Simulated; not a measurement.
# K2Zn2B2, r2SCAN: a self-consistent calculation at fixed positions

Program: an electronic-structure code (development build), plane waves with its own PAW datasets. The cell is a known structure type with other elements put in, at an estimated volume. It was generated, and needn't be a real material.

## Input

Lengths are in Å, energies in eV and positions fractional. Keys for the starting density, mixing and convergence are left out.

```yaml
crystal:
  lattice:
    - [4.083457, 0.0, 0.0]
    - [-2.041729, 3.536382, 0.0]
    - [0.0, 0.0, 9.444119]
  atoms:
    - { symbol: K, position: [0.0, 0.0, 0.0] }
    - { symbol: K, position: [0.0, 0.0, 0.5] }
    - { symbol: Zn, position: [0.3333, 0.6667, 0.75] }
    - { symbol: Zn, position: [0.6666, 0.3333, 0.25] }
    - { symbol: B, position: [0.3333, 0.6667, 0.25] }
    - { symbol: B, position: [0.6666, 0.3333, 0.75] }
kpoints:
  mp_grid: { grid: [5, 5, 2], shift: [0.0, 0.0, 0.5] }
magnetization:
  spin_polarized: false
scf:
  occupations: { method: fermi_dirac, width: 0.016 }
  lower_state_search: "off"
hamiltonian:
  pseudopotentials: { kind: paw }
  xc: r2scan
basis:
  ecutwfc: 500
```

## Result

- Free energy: -10044.6494 eV per cell, -1674.1082 eV per atom (its zero depends on the PAW datasets)
- Energy extrapolated to zero smearing: -10044.6469 eV per cell
- Valence electrons: 48
- k-points at the start of the run: 9
- Spin: not polarised

Electrons near each atom are the smooth valence density's integral over a sphere (radii in Å: K 1.40, Zn 1.40, B 1.15). The spheres may overlap, only waves up to 11 Å⁻¹ are summed, and the values aren't ionic charges.

| Atom | Electrons |
|---|---|
| K 1 | 7.87 |
| K 2 | 7.87 |
| Zn 3 | 11.19 |
| Zn 4 | 11.19 |
| B 5 | 2.30 |
| B 6 | 2.30 |

Long-wave Fourier components of the smooth valence density, as its integral over the cell times exp(-iG·r), in electrons:

| h k l | d, Å | Re | Im |
|---|---|---|---|
| 0 0 2 | 4.722 | -11.4 | 0.00 |
| 0 1 0 | 3.536 | 0.78 | 0.00 |
| 1 0 0 | 3.536 | 0.78 | 0.00 |
| 1 -1 0 | 3.536 | 0.78 | 0.00 |
| 0 1 1 | 3.312 | -12.7 | 0.00 |
| 0 1 -1 | 3.312 | 12.7 | 0.00 |
| 1 0 1 | 3.312 | 12.7 | 0.00 |
| 1 0 -1 | 3.312 | -12.7 | 0.00 |
| 1 -1 1 | 3.312 | -12.7 | 0.00 |
| 1 -1 -1 | 3.312 | 12.7 | 0.00 |
| 0 1 2 | 2.831 | 18.8 | 0.00 |
| 0 1 -2 | 2.831 | 18.8 | 0.00 |
| 1 0 2 | 2.831 | 18.8 | 0.00 |
| 1 0 -2 | 2.831 | 18.8 | 0.00 |

This state isn't known to be the ground state.
